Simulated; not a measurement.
# Ga4Sr, r2SCAN: a self-consistent calculation at fixed positions

Program: an electronic-structure code (development build), plane waves with its own PAW datasets. The cell is a known structure type with other elements put in, then strained and with its atoms displaced. It was generated, and needn't be a real material.

## Input

Lengths are in Å, energies in eV and positions fractional. Keys for the starting density, mixing and convergence are left out.

```yaml
crystal:
  lattice:
    - [-0.007957, 4.568013, -0.155829]
    - [4.385708, -0.007957, -0.057582]
    - [2.257127, 2.464733, -5.506994]
  atoms:
    - { symbol: Ga, position: [0.715772, 0.278664, 0.493884] }
    - { symbol: Ga, position: [0.246513, 0.797719, 0.47748] }
    - { symbol: Ga, position: [0.361304, 0.384662, 0.258264] }
    - { symbol: Ga, position: [0.636316, 0.612979, 0.774971] }
    - { symbol: Sr, position: [0.009321, 0.032145, 0.991962] }
kpoints:
  mp_grid: { grid: [5, 5, 4], shift: [0.5, 0.0, 0.5] }
magnetization:
  spin_polarized: false
scf:
  occupations: { method: fermi_dirac }
  lower_state_search: "off"
hamiltonian:
  pseudopotentials: { kind: paw }
  xc: r2scan
basis:
  ecutwfc: 500
```

## Result

- Free energy: -18718.2926 eV per cell, -3743.6585 eV per atom (its zero depends on the PAW datasets)
- Energy extrapolated to zero smearing: -18718.2785 eV per cell
- Valence electrons: 62
- k-points at the start of the run: 50
- Spin: not polarised

Electrons near each atom are the smooth valence density's integral over a sphere (radii in Å: Ga 1.40, Sr 1.40). The spheres may overlap, only waves up to 11 Å⁻¹ are summed, and the values aren't ionic charges.

| Atom | Electrons |
|---|---|
| Ga 1 | 12.04 |
| Ga 2 | 12.11 |
| Ga 3 | 12.22 |
| Ga 4 | 12.06 |
| Sr 5 | 7.99 |

Long-wave Fourier components of the smooth valence density, as the integral over the cell of the density times exp(-iG·r), in electrons:

| h k l | d, Å | Re | Im |
|---|---|---|---|
| 0 0 1 | 5.389 | -14.1 | -1.77 |
| 1 0 1 | 4.306 | -9.55 | 1.78 |
| 1 0 0 | 4.100 | -9.50 | -0.71 |
| 0 1 1 | 4.099 | -8.64 | 0.51 |
| 0 1 0 | 4.025 | -8.58 | -1.64 |
| 1 -1 0 | 3.168 | 5.76 | -5.91 |
| 1 1 1 | 3.153 | 4.66 | -2.09 |
| 1 0 2 | 2.921 | 14.6 | -1.80 |
| 0 1 2 | 2.815 | 15.2 | -2.76 |
| 1 1 2 | 2.803 | 23.7 | -0.06 |
| 1 -1 1 | 2.766 | 23.2 | 7.96 |
| 0 1 -1 | 2.744 | 12.8 | 0.78 |
| 1 0 -1 | 2.733 | 19.0 | 1.01 |
| 1 -1 -1 | 2.698 | 18.8 | 4.74 |

This state isn't known to be the ground state.
